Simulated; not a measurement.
# Mo2Ta2S2, PBE with spin-orbit coupling: a self-consistent calculation at fixed positions

Program: an electronic-structure code (development build), plane waves with its own PAW datasets. The cell is a known structure type with other elements put in, at an estimated volume. It was generated, and needn't be a real material.

## Input

Lengths are in Å, energies in eV and positions fractional. Keys for the starting density, mixing and convergence are left out.

```yaml
crystal:
  lattice:
    - [3.457651, 0.0, 0.0]
    - [0.0, 3.457651, 0.0]
    - [0.0, 0.0, 8.753547]
  atoms:
    - { symbol: Mo, position: [0.0, 0.5, 0.9], spin: 2, spin_axis: [0.0, 0.0, 1.0] }
    - { symbol: Mo, position: [0.5, 0.0, 0.1], spin: 2, spin_axis: [0.0, 0.0, 1.0] }
    - { symbol: Ta, position: [0.0, 0.5, 0.335] }
    - { symbol: Ta, position: [0.5, 0.0, 0.665] }
    - { symbol: S, position: [0.0, 0.5, 0.617] }
    - { symbol: S, position: [0.5, 0.0, 0.383] }
kpoints:
  mp_grid: { grid: [5, 5, 2], shift: [0.0, 0.0, 0.5] }
magnetization:
  noncollinear: true
  spin_orbit: true
scf:
  occupations: { method: fermi_dirac }
hamiltonian:
  pseudopotentials: { kind: paw_fr }
  xc: pbe
basis:
  ecutwfc: 420
```

## Result

- Free energy: -31627.8207 eV per cell, -5271.3035 eV per atom (its zero depends on the PAW datasets)
- Energy extrapolated to zero smearing: -31627.7341 eV per cell
- Valence electrons: 66
- k-points at the start of the run: 6
- Spin: spinor wavefunctions, with every site's spin moment under 0.01 μB

Electrons near each atom are the smooth valence density's integral over a sphere (radii in Å: Mo 1.40, Ta 1.40, S 1.32). The spheres may overlap, only waves up to 11 Å⁻¹ are summed, and the values aren't ionic charges.

| Atom | Electrons |
|---|---|
| Mo 1 | 12.33 |
| Mo 2 | 12.33 |
| Ta 3 | 11.31 |
| Ta 4 | 11.31 |
| S 5 | 5.91 |
| S 6 | 5.91 |

Long-wave Fourier components of the smooth valence density, as its integral over the cell times exp(-iG·r), in electrons:

| h k l | d, Å | Re | Im |
|---|---|---|---|
| 0 0 1 | 8.754 | 0.93 | 0.00 |
| 0 0 2 | 4.377 | -1.61 | 0.00 |
| 0 1 1 | 3.216 | 0.00 | -1.29 |
| 0 1 -1 | 3.216 | 0.00 | 1.29 |
| 1 0 1 | 3.216 | 0.00 | 1.29 |
| 1 0 -1 | 3.216 | 0.00 | -1.29 |
| 0 0 3 | 2.918 | 10.8 | 0.00 |
| 0 1 2 | 2.713 | 0.00 | -18.7 |
| 0 1 -2 | 2.713 | 0.00 | 18.7 |
| 1 0 2 | 2.713 | 0.00 | 18.7 |
| 1 0 -2 | 2.713 | 0.00 | -18.7 |
| 1 1 0 | 2.445 | -25.1 | 0.00 |
| 1 -1 0 | 2.445 | -25.1 | 0.00 |
| 1 1 1 | 2.355 | -2.07 | 0.00 |

This state isn't known to be the ground state.
